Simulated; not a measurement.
# Rb6Te2F12Sn2Sr2Li4S8, BLYP: a self-consistent calculation at fixed positions

Program: an electronic-structure code (development build), plane waves with its own PAW datasets. The cell is a stack of two films. It was generated, and needn't be a real material.

## Input

Lengths are in Å, energies in eV and positions fractional. Keys for the starting density, mixing and convergence are left out.

```yaml
crystal:
  lattice:
    - [10.022866, 0.315728, -0.205818]
    - [0.214795, 6.280392, -0.159482]
    - [-0.298505, -0.339994, 13.98488]
  atoms:
    - { symbol: Rb, position: [0.168485, 0.781859, 0.07717] }
    - { symbol: Rb, position: [0.642595, 0.256619, 0.319471] }
    - { symbol: Rb, position: [0.624523, 0.723034, 0.049251] }
    - { symbol: Rb, position: [0.161841, 0.246362, 0.325693] }
    - { symbol: Rb, position: [0.392504, 0.272893, 0.053771] }
    - { symbol: Rb, position: [0.880658, 0.778732, 0.289653] }
    - { symbol: Te, position: [0.897687, 0.27942, 0.046171] }
    - { symbol: Te, position: [0.420306, 0.784712, 0.321178] }
    - { symbol: F, position: [0.397316, 0.934, 0.194896] }
    - { symbol: F, position: [0.907629, 0.489396, 0.453535] }
    - { symbol: F, position: [0.90046, 0.475666, 0.16971] }
    - { symbol: F, position: [0.419137, 0.940149, 0.403409] }
    - { symbol: F, position: [0.89244, 0.055774, 0.160884] }
    - { symbol: F, position: [0.410368, 0.509235, 0.394665] }
    - { symbol: F, position: [0.420001, 0.52859, 0.190428] }
    - { symbol: F, position: [0.915204, 0.040808, 0.465485] }
    - { symbol: F, position: [0.09057, 0.251657, 0.024637] }
    - { symbol: F, position: [0.602467, 0.718477, 0.303903] }
    - { symbol: F, position: [0.703838, 0.259135, 0.049916] }
    - { symbol: F, position: [0.206686, 0.752428, 0.322923] }
    - { symbol: Sn, position: [0.814434, 0.951295, 0.602939] }
    - { symbol: Sn, position: [0.342743, 0.539438, 0.822549] }
    - { symbol: Sr, position: [0.3305, 0.974289, 0.604364] }
    - { symbol: Sr, position: [0.845304, 0.540758, 0.831994] }
    - { symbol: Li, position: [0.587857, 0.488239, 0.588985] }
    - { symbol: Li, position: [0.109766, 0.070913, 0.825999] }
    - { symbol: Li, position: [0.079127, 0.428335, 0.615076] }
    - { symbol: Li, position: [0.580664, 0.11071, 0.817847] }
    - { symbol: S, position: [0.856707, 0.314441, 0.630428] }
    - { symbol: S, position: [0.322059, 0.957795, 0.822841] }
    - { symbol: S, position: [0.049715, 0.825637, 0.665263] }
    - { symbol: S, position: [0.536814, 0.403692, 0.91266] }
    - { symbol: S, position: [0.349228, 0.47838, 0.650053] }
    - { symbol: S, position: [0.841998, 0.044854, 0.858044] }
    - { symbol: S, position: [0.605808, 0.863336, 0.688494] }
    - { symbol: S, position: [0.129352, 0.405011, 0.906126] }
kpoints:
  mp_grid: { grid: [2, 3, 2], shift: [0.0, 0.0, 0.0] }
magnetization:
  spin_polarized: false
scf:
  occupations: { method: fermi_dirac }
  lower_state_search: "off"
hamiltonian:
  pseudopotentials: { kind: paw }
  xc: blyp
basis:
  ecutwfc: 420
```

## Result

- Free energy: -70685.0208 eV per cell, -1963.4728 eV per atom (its zero depends on the PAW datasets)
- Energy extrapolated to zero smearing: -70684.8898 eV per cell
- Valence electrons: 278
- k-points at the start of the run: 8
- Spin: not polarised

Electrons near each atom are the smooth valence density's integral over a sphere (radii in Å: Rb 1.40, Te 1.40, F 0.96, Sn 1.40, Sr 1.40, Li 1.40, S 1.32). The spheres may overlap, only waves up to 11 Å⁻¹ are summed, and the values aren't ionic charges.

| Atom | Electrons |
|---|---|
| Rb 1 | 7.43 |
| Rb 2 | 7.42 |
| Rb 3 | 7.47 |
| Rb 4 | 7.41 |
| Rb 5 | 7.55 |
| Rb 6 | 7.49 |
| Te 7 | 14.30 |
| Te 8 | 16.46 |
| F 9 | 6.72 |
| F 10 | 6.60 |
| F 11 | 6.71 |
| F 12 | 7.30 |
| F 13 | 6.69 |
| F 14 | 6.70 |
| F 15 | 6.69 |
| F 16 | 6.63 |
| F 17 | 6.78 |
| F 18 | 6.79 |
| F 19 | 6.75 |
| F 20 | 6.67 |
| Sn 21 | 12.18 |
| Sn 22 | 12.24 |
| Sr 23 | 7.96 |
| Sr 24 | 7.96 |
| Li 25 | 2.39 |
| Li 26 | 2.91 |
| Li 27 | 2.53 |
| Li 28 | 2.86 |
| S 29 | 5.33 |
| S 30 | 5.29 |
| S 31 | 5.24 |
| S 32 | 5.46 |
| S 33 | 5.34 |
| S 34 | 5.20 |
| S 35 | 5.29 |
| S 36 | 5.32 |

Long-wave Fourier components of the smooth valence density, as its integral over the cell times exp(-iG·r), in electrons:

| h k l | d, Å | Re | Im |
|---|---|---|---|
| 0 0 1 | 13.964 | 11.5 | -25.4 |
| 1 0 0 | 10.000 | -5.36 | 1.06 |
| 1 0 -1 | 8.286 | 10.6 | -10.0 |
| 1 0 1 | 7.983 | 6.13 | 14.0 |
| 0 0 2 | 6.982 | -11.2 | 2.18 |
| 0 1 0 | 6.265 | -3.32 | 3.76 |
| 1 0 -2 | 5.833 | 3.26 | 40.2 |
| 0 1 -1 | 5.821 | -33.8 | -32.7 |
| 1 0 2 | 5.622 | 47.8 | -5.79 |
| 0 1 1 | 5.617 | -10.3 | -33.6 |
| 1 1 0 | 5.469 | 25.9 | -23.7 |
| 1 1 -1 | 5.206 | 31.3 | -0.79 |
| 1 -1 0 | 5.162 | -12.0 | 36.4 |
| 2 0 0 | 5.000 | 6.14 | 65.7 |

This state isn't known to be the ground state.
